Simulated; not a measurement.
# OF2, PBEsol: a self-consistent calculation at fixed positions

Program: an electronic-structure code (development build), plane waves with its own PAW datasets. The system is an isolated atom, molecule or cluster in a periodic box.

## Input

Lengths are in Å, energies in eV and positions fractional. Keys for the starting density, mixing and convergence are left out.

```yaml
crystal:
  lattice:
    - [7.993723, 0.0, 0.0]
    - [0.0, 9.064226, 0.0]
    - [0.0, 0.0, 8.213087]
  atoms:
    - { symbol: O, position: [0.518980025, 0.545959033, 0.448591191] }
    - { symbol: F, position: [0.460901472, 0.593531928, 0.551408809] }
    - { symbol: F, position: [0.539098528, 0.406468072, 0.449794284] }
kpoints:
  mp_grid: { grid: [1, 1, 1], shift: [0.0, 0.0, 0.0] }
magnetization:
  spin_polarized: false
scf:
  occupations: { method: fixed }
  lower_state_search: "off"
hamiltonian:
  pseudopotentials: { kind: paw }
  xc: pbesol
basis:
  ecutwfc: 420
```

## Result

- Free energy: -2149.0330 eV per cell, -716.3443 eV per atom (its zero depends on the PAW datasets)
- Valence electrons: 20
- k-points at the start of the run: 1
- Spin: not polarised

Electrons near each atom are the smooth valence density's integral over a sphere (radii in Å: O 0.95, F 0.96). The spheres may overlap, only waves up to 11 Å⁻¹ are summed, and the values aren't ionic charges.

| Atom | Electrons |
|---|---|
| O 1 | 7.31 |
| F 2 | 7.68 |
| F 3 | 6.98 |

Long-wave Fourier components of the smooth valence density, as its integral over the cell times exp(-iG·r), in electrons:

| h k l | d, Å | Re | Im |
|---|---|---|---|
| 0 1 0 | 9.064 | -16.8 | 1.57 |
| 0 0 1 | 8.213 | -18.1 | -1.84 |
| 1 0 0 | 7.994 | -18.6 | 0.72 |
| 0 1 1 | 6.086 | 13.5 | 0.30 |
| 0 1 -1 | 6.086 | 17.0 | -3.10 |
| 1 1 0 | 5.995 | 17.2 | -2.15 |
| 1 -1 0 | 5.995 | 14.1 | 0.82 |
| 1 0 1 | 5.728 | 18.1 | 1.07 |
| 1 0 -1 | 5.728 | 15.7 | -2.39 |
| 1 1 1 | 4.842 | -15.0 | 0.41 |
| 1 1 -1 | 4.842 | -16.3 | 3.45 |
| 1 -1 1 | 4.842 | -15.4 | -2.39 |
| 1 -1 -1 | 4.842 | -10.2 | 0.95 |
| 0 2 0 | 4.532 | 8.95 | -2.74 |

This state isn't known to be the ground state.
